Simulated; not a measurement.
# CdGa2Se3S, a composed functional: a self-consistent calculation at fixed positions

Program: an electronic-structure code (development build), plane waves with its own PAW datasets. The cell is a crystal's, with a point defect. It was generated, and needn't be a real material.

## Input

Lengths are in Å, energies in eV and positions fractional. Keys for the starting density, mixing and convergence are left out.

```yaml
crystal:
  lattice:
    - [0.053449, 5.714766, 0.13194]
    - [6.026004, 0.053449, -0.156007]
    - [3.19092, 2.756238, -5.709625]
  atoms:
    - { symbol: Cd, position: [0.988725, 0.991181, 0.98734] }
    - { symbol: Ga, position: [0.731991, 0.218425, 0.520619] }
    - { symbol: Ga, position: [0.535332, 0.484235, 0.990646] }
    - { symbol: Se, position: [0.403927, 0.403027, 0.708874] }
    - { symbol: S, position: [0.542486, 0.092312, 0.278755] }
    - { symbol: Se, position: [0.862408, 0.890646, 0.690455] }
    - { symbol: Se, position: [0.125266, 0.598269, 0.257664] }
kpoints:
  mp_grid: { grid: [4, 4, 3], shift: [0.5, 0.0, 0.0] }
magnetization:
  spin_polarized: false
scf:
  occupations: { method: fermi_dirac }
  lower_state_search: "off"
hamiltonian:
  pseudopotentials: { kind: paw }
  xc: { exchange: r2scan, correlation: pbe }
basis:
  ecutwfc: 500
```

## Result

- Free energy: -33189.5510 eV per cell, -4741.3644 eV per atom (its zero depends on the PAW datasets)
- Energy extrapolated to zero smearing: -33189.5510 eV per cell
- Valence electrons: 100
- k-points at the start of the run: 24
- Spin: not polarised

Electrons near each atom are the smooth valence density's integral over a sphere (radii in Å: Cd 1.40, Ga 1.40, Se 1.40, S 1.32). The spheres may overlap, only waves up to 11 Å⁻¹ are summed, and the values aren't ionic charges.

| Atom | Electrons |
|---|---|
| Cd 1 | 18.58 |
| Ga 2 | 12.23 |
| Ga 3 | 11.84 |
| Se 4 | 15.02 |
| S 5 | 5.21 |
| Se 6 | 15.32 |
| Se 7 | 14.99 |

Long-wave Fourier components of the smooth valence density, as its integral over the cell times exp(-iG·r), in electrons:

| h k l | d, Å | Re | Im |
|---|---|---|---|
| 0 0 1 | 5.687 | 7.12 | 11.5 |
| 0 1 1 | 5.441 | 9.23 | 17.1 |
| 0 1 0 | 5.207 | 0.12 | -4.66 |
| 1 0 0 | 5.200 | 7.89 | 8.64 |
| 1 0 1 | 5.011 | -5.09 | -16.3 |
| 1 1 1 | 4.184 | 6.90 | 1.11 |
| 1 -1 0 | 4.101 | 24.3 | 1.00 |
| 1 -1 -1 | 3.442 | 27.8 | -41.8 |
| 1 1 2 | 3.375 | 44.5 | -30.4 |
| 1 1 0 | 3.366 | 33.1 | 40.2 |
| 0 1 2 | 3.288 | 14.4 | -14.4 |
| 1 0 -1 | 3.228 | 16.3 | -0.34 |
| 1 -1 1 | 3.222 | 25.3 | 31.8 |
| 0 1 -1 | 3.134 | -3.57 | 0.83 |

This state isn't known to be the ground state.
